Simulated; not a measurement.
# Pd6Si2Sr2, a composed functional: a self-consistent calculation at fixed positions

Program: an electronic-structure code (development build), plane waves with its own PAW datasets. The cell is a known structure type with other elements put in, then strained and with its atoms displaced. It was generated, and needn't be a real material.

## Input

Lengths are in Å, energies in eV and positions fractional. Keys for the starting density, mixing and convergence are left out.

```yaml
crystal:
  lattice:
    - [6.139791, 0.2648, 0.007954]
    - [0.2648, 5.780945, 0.146413]
    - [0.007014, 0.129108, 5.283917]
  atoms:
    - { symbol: Pd, position: [0.001166, 0.51452, 0.504645] }
    - { symbol: Pd, position: [0.966155, 0.986784, 0.481501] }
    - { symbol: Pd, position: [0.482279, 0.040764, 0.4976] }
    - { symbol: Pd, position: [0.469572, 0.462121, 0.502917] }
    - { symbol: Pd, position: [0.238969, 0.230693, 0.791373] }
    - { symbol: Pd, position: [0.737324, 0.770947, 0.230839] }
    - { symbol: Si, position: [0.192369, 0.215211, 0.301868] }
    - { symbol: Si, position: [0.760859, 0.748557, 0.760693] }
    - { symbol: Sr, position: [0.232738, 0.754021, 0.018753] }
    - { symbol: Sr, position: [0.734639, 0.261258, 0.004434] }
kpoints:
  mp_grid: { grid: [3, 3, 4], shift: [0.0, 0.0, 0.0] }
magnetization:
  spin_polarized: false
scf:
  occupations: { method: fermi_dirac }
  lower_state_search: "off"
hamiltonian:
  pseudopotentials: { kind: paw }
  xc: { exchange: r2scan, correlation: pbesol }
basis:
  ecutwfc: 500
```

## Result

- Free energy: -50374.0799 eV per cell, -5037.4080 eV per atom (its zero depends on the PAW datasets)
- Energy extrapolated to zero smearing: -50374.0043 eV per cell
- Valence electrons: 136
- k-points at the start of the run: 19
- Spin: not polarised

Electrons near each atom are the smooth valence density's integral over a sphere (radii in Å: Pd 1.40, Si 1.40, Sr 1.40). The spheres may overlap, only waves up to 11 Å⁻¹ are summed, and the values aren't ionic charges.

| Atom | Electrons |
|---|---|
| Pd 1 | 17.62 |
| Pd 2 | 17.70 |
| Pd 3 | 17.73 |
| Pd 4 | 17.43 |
| Pd 5 | 17.62 |
| Pd 6 | 17.60 |
| Si 7 | 4.13 |
| Si 8 | 3.54 |
| Sr 9 | 8.07 |
| Sr 10 | 8.08 |

Long-wave Fourier components of the smooth valence density, as its integral over the cell times exp(-iG·r), in electrons:

| h k l | d, Å | Re | Im |
|---|---|---|---|
| 1 0 0 | 6.121 | 1.23 | -1.39 |
| 0 1 0 | 5.759 | 4.19 | -4.96 |
| 0 0 1 | 5.279 | -42.0 | -2.67 |
| 1 1 0 | 4.393 | -21.5 | 11.4 |
| 1 -1 0 | 4.020 | 20.3 | -4.60 |
| 1 0 -1 | 3.999 | -23.4 | 0.07 |
| 1 0 1 | 3.996 | 23.5 | 0.53 |
| 0 1 1 | 3.991 | 24.5 | 0.14 |
| 0 1 -1 | 3.799 | -23.2 | 6.18 |
| 1 1 1 | 3.441 | 10.1 | -13.9 |
| 1 1 -1 | 3.317 | 4.70 | -9.78 |
| 1 -1 -1 | 3.254 | -9.75 | 3.76 |
| 1 -1 1 | 3.146 | -2.44 | 2.39 |
| 2 0 0 | 3.061 | 10.5 | 5.74 |

This state isn't known to be the ground state.
